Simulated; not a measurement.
# O6Cu3LuBa2, r2SCAN: a self-consistent calculation at fixed positions

Program: an electronic-structure code (development build), plane waves with its own PAW datasets. The cell is strained, with displaced atoms. It was generated, and needn't be a real material.

## Input

Lengths are in Å, energies in eV and positions fractional. Keys for the starting density, mixing and convergence are left out.

```yaml
crystal:
  lattice:
    - [3.823591, 0.000415, -0.016348]
    - [0.000415, 3.856545, 0.05879]
    - [-0.050411, 0.181288, 11.63283]
  atoms:
    - { symbol: O, position: [0.030471, 0.984218, 0.146718] }
    - { symbol: O, position: [0.049073, 0.031414, 0.851565] }
    - { symbol: Cu, position: [0.057254, 0.952623, 0.373681] }
    - { symbol: Cu, position: [0.98865, 0.953646, 0.635253] }
    - { symbol: Lu, position: [0.480757, 0.492209, 0.506463] }
    - { symbol: Ba, position: [0.522593, 0.478307, 0.196277] }
    - { symbol: Ba, position: [0.540927, 0.519118, 0.814558] }
    - { symbol: Cu, position: [0.975594, 0.975323, 0.995527] }
    - { symbol: O, position: [0.98983, 0.496167, 0.379279] }
    - { symbol: O, position: [0.516014, 0.05881, 0.377911] }
    - { symbol: O, position: [0.058131, 0.546439, 0.61186] }
    - { symbol: O, position: [0.501507, 0.953472, 0.609748] }
kpoints:
  mp_grid: { grid: [5, 5, 2], shift: [0.0, 0.5, 0.5] }
magnetization:
  spin_polarized: false
scf:
  occupations: { method: fermi_dirac }
  lower_state_search: "off"
hamiltonian:
  pseudopotentials: { kind: paw }
  xc: r2scan
basis:
  ecutwfc: 500
```

## Result

- Free energy: -49984.6680 eV per cell, -4165.3890 eV per atom (its zero depends on the PAW datasets)
- Energy extrapolated to zero smearing: -49984.6242 eV per cell
- Valence electrons: 138
- k-points at the start of the run: 25
- Spin: not polarised

Electrons near each atom are the smooth valence density's integral over a sphere (radii in Å: O 0.95, Cu 1.40, Lu 1.40, Ba 1.40). The spheres may overlap, only waves up to 11 Å⁻¹ are summed, and the values aren't ionic charges.

| Atom | Electrons |
|---|---|
| O 1 | 5.69 |
| O 2 | 5.75 |
| Cu 3 | 19.46 |
| Cu 4 | 19.86 |
| Lu 5 | 23.17 |
| Ba 6 | 7.40 |
| Ba 7 | 7.42 |
| Cu 8 | 19.61 |
| O 9 | 5.74 |
| O 10 | 5.75 |
| O 11 | 5.92 |
| O 12 | 5.77 |

Long-wave Fourier components of the smooth valence density, as its integral over the cell times exp(-iG·r), in electrons:

| h k l | d, Å | Re | Im |
|---|---|---|---|
| 0 0 1 | 11.628 | -34.7 | 1.39 |
| 0 0 2 | 5.814 | 25.6 | 0.17 |
| 0 0 3 | 3.876 | 14.3 | 3.57 |
| 0 1 0 | 3.855 | 26.7 | 11.2 |
| 1 0 0 | 3.824 | 27.1 | -5.87 |
| 0 1 1 | 3.693 | 13.8 | -3.40 |
| 1 0 -1 | 3.642 | 19.7 | 6.79 |
| 0 1 -1 | 3.626 | 20.3 | -4.42 |
| 1 0 1 | 3.623 | 13.6 | 8.70 |
| 0 1 2 | 3.260 | 2.91 | 3.09 |
| 1 0 -2 | 3.207 | -5.88 | -1.85 |
| 1 0 2 | 3.182 | 1.55 | 0.74 |
| 0 1 -2 | 3.168 | -6.93 | -0.14 |
| 0 0 4 | 2.907 | -21.2 | -0.46 |

This state isn't known to be the ground state.
